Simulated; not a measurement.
# Sb2Na2Ti2O, PBE: a self-consistent calculation at fixed positions

Program: an electronic-structure code (development build), plane waves with its own PAW datasets. The cell is strained, with displaced atoms. It was generated, and needn't be a real material.

## Input

Lengths are in Å, energies in eV and positions fractional. Keys for the starting density, mixing and convergence are left out.

```yaml
crystal:
  lattice:
    - [-0.016558, 4.100681, -0.018377]
    - [4.102871, -0.016558, 0.035818]
    - [1.971748, 2.078699, -8.454026]
  atoms:
    - { symbol: Sb, position: [0.11887, 0.159095, 0.758558] }
    - { symbol: Sb, position: [0.850804, 0.935306, 0.224201] }
    - { symbol: Na, position: [0.380648, 0.266896, 0.386704] }
    - { symbol: Na, position: [0.6853, 0.710524, 0.626251] }
    - { symbol: Ti, position: [0.540896, 0.046442, 0.997932] }
    - { symbol: Ti, position: [0.037614, 0.462395, 0.001389] }
    - { symbol: O, position: [0.460071, 0.521693, 0.016484] }
kpoints:
  mp_grid: { grid: [5, 5, 2], shift: [0.5, 0.0, 0.0] }
magnetization:
  spin_polarized: false
scf:
  occupations: { method: fermi_dirac }
  lower_state_search: "off"
hamiltonian:
  pseudopotentials: { kind: paw }
  xc: pbe
basis:
  ecutwfc: 420
```

## Result

- Free energy: -21512.2923 eV per cell, -3073.1846 eV per atom (its zero depends on the PAW datasets)
- Energy extrapolated to zero smearing: -21512.2378 eV per cell
- Valence electrons: 78
- k-points at the start of the run: 26
- Spin: not polarised

Electrons near each atom are the smooth valence density's integral over a sphere (radii in Å: Sb 1.40, Na 1.40, Ti 1.40, O 0.95). The spheres may overlap, only waves up to 11 Å⁻¹ are summed, and the values aren't ionic charges.

| Atom | Electrons |
|---|---|
| Sb 1 | 13.30 |
| Sb 2 | 13.38 |
| Na 3 | 8.34 |
| Na 4 | 8.30 |
| Ti 5 | 11.22 |
| Ti 6 | 11.58 |
| O 7 | 5.77 |

Long-wave Fourier components of the smooth valence density, as its integral over the cell times exp(-iG·r), in electrons:

| h k l | d, Å | Re | Im |
|---|---|---|---|
| 0 0 1 | 8.462 | 18.6 | 0.11 |
| 0 0 2 | 4.231 | 2.16 | -3.47 |
| 0 1 0 | 4.003 | 8.30 | -9.09 |
| 1 0 1 | 3.993 | 10.7 | 2.41 |
| 1 0 0 | 3.977 | 1.36 | 2.07 |
| 0 1 1 | 3.971 | 2.37 | -7.36 |
| 0 1 -1 | 3.345 | -4.03 | 0.75 |
| 1 0 2 | 3.331 | -3.70 | -5.36 |
| 1 0 -1 | 3.303 | -3.88 | -4.08 |
| 0 1 2 | 3.291 | -2.57 | -0.23 |
| 1 -1 0 | 2.912 | 18.0 | 8.08 |
| 1 1 1 | 2.889 | 21.1 | -1.10 |
| 0 0 3 | 2.821 | 20.9 | -3.10 |
| 1 -1 1 | 2.769 | -16.8 | 9.70 |

This state isn't known to be the ground state.
